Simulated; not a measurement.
# O6B2Ga6, a composed functional: a self-consistent calculation at fixed positions

Program: an electronic-structure code (development build), plane waves with its own PAW datasets. The cell is a known structure type with other elements put in, at an estimated volume. It was generated, and needn't be a real material.

## Input

Lengths are in Å, energies in eV and positions fractional. Keys for the starting density, mixing and convergence are left out.

```yaml
crystal:
  lattice:
    - [8.347347, 0.0, 0.0]
    - [-4.173674, 7.229019, 0.0]
    - [0.0, 0.0, 3.397438]
  atoms:
    - { symbol: O, position: [0.5695, 0.1593, 0.25] }
    - { symbol: O, position: [0.4102, 0.5695, 0.75] }
    - { symbol: O, position: [0.8407, 0.4102, 0.25] }
    - { symbol: O, position: [0.4305, 0.8407, 0.75] }
    - { symbol: O, position: [0.5898, 0.4305, 0.25] }
    - { symbol: O, position: [0.1593, 0.5898, 0.75] }
    - { symbol: B, position: [0.6667, 0.3333, 0.25] }
    - { symbol: B, position: [0.3334, 0.6667, 0.75] }
    - { symbol: Ga, position: [0.2963, 0.3551, 0.25] }
    - { symbol: Ga, position: [0.9412, 0.2963, 0.75] }
    - { symbol: Ga, position: [0.6449, 0.9412, 0.25] }
    - { symbol: Ga, position: [0.7037, 0.6449, 0.75] }
    - { symbol: Ga, position: [0.0588, 0.7037, 0.25] }
    - { symbol: Ga, position: [0.3551, 0.0588, 0.75] }
kpoints:
  mp_grid: { grid: [3, 3, 5], shift: [0.0, 0.0, 0.5] }
magnetization:
  spin_polarized: false
scf:
  occupations: { method: gaussian, width: 0.1397 }
  lower_state_search: "off"
hamiltonian:
  pseudopotentials: { kind: paw }
  xc: { exchange: { rpbe: 0.51, slater: 0.49 }, correlation: pbe }
basis:
  ecutwfc: 420
```

## Result

- Free energy: -26044.0362 eV per cell, -1860.2883 eV per atom (its zero depends on the PAW datasets)
- Energy extrapolated to zero smearing: -26044.0362 eV per cell
- Valence electrons: 120
- k-points at the start of the run: 15
- Spin: not polarised

Electrons near each atom are the smooth valence density's integral over a sphere (radii in Å: O 0.95, B 1.15, Ga 1.40). The spheres may overlap, only waves up to 11 Å⁻¹ are summed, and the values aren't ionic charges.

| Atom | Electrons |
|---|---|
| O 1 | 5.94 |
| O 2 | 5.94 |
| O 3 | 5.94 |
| O 4 | 5.94 |
| O 5 | 5.94 |
| O 6 | 5.94 |
| B 7 | 7.08 |
| B 8 | 7.08 |
| Ga 9 | 11.73 |
| Ga 10 | 11.73 |
| Ga 11 | 11.73 |
| Ga 12 | 11.73 |
| Ga 13 | 11.73 |
| Ga 14 | 11.73 |

Long-wave Fourier components of the smooth valence density, as its integral over the cell times exp(-iG·r), in electrons:

| h k l | d, Å | Re | Im |
|---|---|---|---|
| 0 1 0 | 7.229 | -15.5 | 0.00 |
| 1 -1 0 | 7.229 | -15.5 | 0.00 |
| 1 0 0 | 7.229 | -15.5 | 0.00 |
| 1 -2 0 | 4.174 | -15.9 | 0.00 |
| 1 1 0 | 4.174 | -15.9 | 0.00 |
| 2 -1 0 | 4.174 | -15.9 | 0.00 |
| 0 2 0 | 3.615 | -2.20 | 0.00 |
| 2 -2 0 | 3.615 | -2.20 | 0.00 |
| 2 0 0 | 3.615 | -2.20 | 0.00 |
| 0 1 1 | 3.075 | -9.04 | 0.00 |
| 0 1 -1 | 3.075 | 9.04 | 0.00 |
| 1 -1 1 | 3.075 | -9.04 | 0.00 |
| 1 -1 -1 | 3.075 | 9.04 | 0.00 |
| 1 0 1 | 3.075 | 9.04 | 0.00 |

This state isn't known to be the ground state.
